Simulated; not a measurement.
# BF4InLi, r2SCAN: a self-consistent calculation at fixed positions

Program: an electronic-structure code (development build), plane waves with its own PAW datasets. The cell is a known structure type with other elements put in, then strained and with its atoms displaced. It was generated, and needn't be a real material.

## Input

Lengths are in Å, energies in eV and positions fractional. Keys for the starting density, mixing and convergence are left out.

```yaml
crystal:
  lattice:
    - [0.004095, 4.865704, -0.004657]
    - [4.835593, 0.004095, 0.003288]
    - [2.417323, 2.438469, -3.74999]
  atoms:
    - { symbol: B, position: [0.748705, 0.237259, 0.507462] }
    - { symbol: F, position: [0.401575, 0.327128, 0.722013] }
    - { symbol: F, position: [0.709611, 0.15042, 0.269724] }
    - { symbol: F, position: [0.838736, 0.955751, 0.731275] }
    - { symbol: F, position: [0.029183, 0.568727, 0.280897] }
    - { symbol: In, position: [0.987128, 0.998155, 0.997631] }
    - { symbol: Li, position: [0.498885, 0.493927, 0.002967] }
kpoints:
  mp_grid: { grid: [5, 5, 5], shift: [0.5, 0.5, 0.0] }
magnetization:
  spin_polarized: false
scf:
  occupations: { method: fermi_dirac }
  lower_state_search: "off"
hamiltonian:
  pseudopotentials: { kind: paw }
  xc: r2scan
basis:
  ecutwfc: 500
```

## Result

- Free energy: -9207.4885 eV per cell, -1315.3555 eV per atom (its zero depends on the PAW datasets)
- Energy extrapolated to zero smearing: -9207.4629 eV per cell
- Valence electrons: 47
- k-points at the start of the run: 63
- Spin: not polarised

Electrons near each atom are the smooth valence density's integral over a sphere (radii in Å: B 1.15, F 0.96, In 1.40, Li 1.40). The spheres may overlap, only waves up to 11 Å⁻¹ are summed, and the values aren't ionic charges.

| Atom | Electrons |
|---|---|
| B 1 | 3.62 |
| F 2 | 6.81 |
| F 3 | 6.89 |
| F 4 | 6.88 |
| F 5 | 6.83 |
| In 6 | 12.47 |
| Li 7 | 2.68 |

Long-wave Fourier components of the smooth valence density, as its integral over the cell times exp(-iG·r), in electrons:

| h k l | d, Å | Re | Im |
|---|---|---|---|
| 1 0 1 | 4.085 | 9.79 | -7.24 |
| 1 0 0 | 4.078 | 9.82 | 8.70 |
| 0 1 0 | 4.066 | 8.41 | -7.62 |
| 0 1 1 | 4.061 | 8.99 | 7.56 |
| 0 0 1 | 3.749 | 5.79 | 0.30 |
| 1 1 1 | 3.433 | 5.83 | -0.11 |
| 1 -1 0 | 3.427 | 7.36 | 2.47 |
| 1 -1 1 | 2.532 | 8.66 | 17.4 |
| 1 1 2 | 2.532 | 9.57 | -15.4 |
| 1 1 0 | 2.531 | 8.67 | 16.9 |
| 1 -1 -1 | 2.527 | 9.61 | -16.7 |
| 2 0 1 | 2.433 | -4.62 | -0.37 |
| 0 2 1 | 2.418 | -6.30 | 0.47 |
| 1 0 2 | 2.225 | 1.44 | -1.46 |

This state isn't known to be the ground state.
